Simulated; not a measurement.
# K3H3As2, PBE: a self-consistent calculation at fixed positions

Program: an electronic-structure code (development build), plane waves with its own PAW datasets. The cell is a known structure type with other elements put in, then strained and with its atoms displaced. It was generated, and needn't be a real material.

## Input

Lengths are in Å, energies in eV and positions fractional. Keys for the starting density, mixing and convergence are left out.

```yaml
crystal:
  lattice:
    - [2.702633, 4.632447, -0.122127]
    - [-2.987156, 4.796716, -0.048978]
    - [-2.979223, 1.53629, 6.631037]
  atoms:
    - { symbol: K, position: [0.469296, 0.006716, 0.47795], spin: 0.125 }
    - { symbol: H, position: [0.494244, 0.494955, 0.99609], spin: 0.125 }
    - { symbol: H, position: [0.98683, 0.492277, 0.989545], spin: 0.125 }
    - { symbol: H, position: [0.491443, 0.02205, 0.983976], spin: 0.125 }
    - { symbol: K, position: [0.056005, 0.9196, 0.233304], spin: 0.125 }
    - { symbol: K, position: [0.929735, 0.179177, 0.723777], spin: 0.125 }
    - { symbol: As, position: [0.735182, 0.492646, 0.266017], spin: 0.125 }
    - { symbol: As, position: [0.2429, 0.504691, 0.730151], spin: 0.125 }
kpoints:
  mp_grid: { grid: [4, 4, 3], shift: [0.0, 0.5, 0.0] }
magnetization:
  spin_polarized: true
scf:
  occupations: { method: fermi_dirac, width: 0.0375 }
hamiltonian:
  pseudopotentials: { kind: paw }
  xc: pbe
basis:
  ecutwfc: 420
total_charge: -1.0
```

## Result

- Free energy: -14365.7698 eV per cell, -1795.7212 eV per atom (its zero depends on the PAW datasets)
- Energy extrapolated to zero smearing: -14365.7625 eV per cell
- Valence electrons: 61
- k-points at the start of the run: 24
- Spin: collinear, with every site's spin moment under 0.01 μB

Electrons near each atom are the smooth valence density's integral over a sphere (radii in Å: K 1.40, H 0.66, As 1.40). The spheres may overlap, only waves up to 11 Å⁻¹ are summed, and the values aren't ionic charges.

| Atom | Electrons |
|---|---|
| K 1 | 7.88 |
| H 2 | 0.50 |
| H 3 | 0.52 |
| H 4 | 0.52 |
| K 5 | 7.92 |
| K 6 | 7.93 |
| As 7 | 13.91 |
| As 8 | 13.87 |

Long-wave Fourier components of the smooth valence density, as its integral over the cell times exp(-iG·r), in electrons:

| h k l | d, Å | Re | Im |
|---|---|---|---|
| 0 0 1 | 6.618 | -8.36 | -1.02 |
| 0 1 1 | 4.851 | 3.77 | -2.47 |
| 1 1 0 | 4.618 | 5.89 | -4.12 |
| 1 0 0 | 4.568 | 4.32 | -0.74 |
| 0 1 0 | 4.455 | -10.6 | -3.44 |
| 1 0 -1 | 4.348 | -14.0 | -1.41 |
| 1 1 1 | 4.193 | -14.2 | -1.10 |
| 0 1 2 | 3.530 | 18.3 | 2.22 |
| 1 1 -1 | 3.480 | 21.9 | 3.52 |
| 1 0 1 | 3.359 | 21.4 | 2.67 |
| 0 0 2 | 3.309 | -24.0 | -1.61 |
| 1 0 -2 | 3.108 | -10.3 | 2.93 |
| 0 1 -1 | 3.102 | -9.64 | 4.11 |
| 1 1 2 | 2.981 | -11.3 | -1.95 |

This state isn't known to be the ground state.
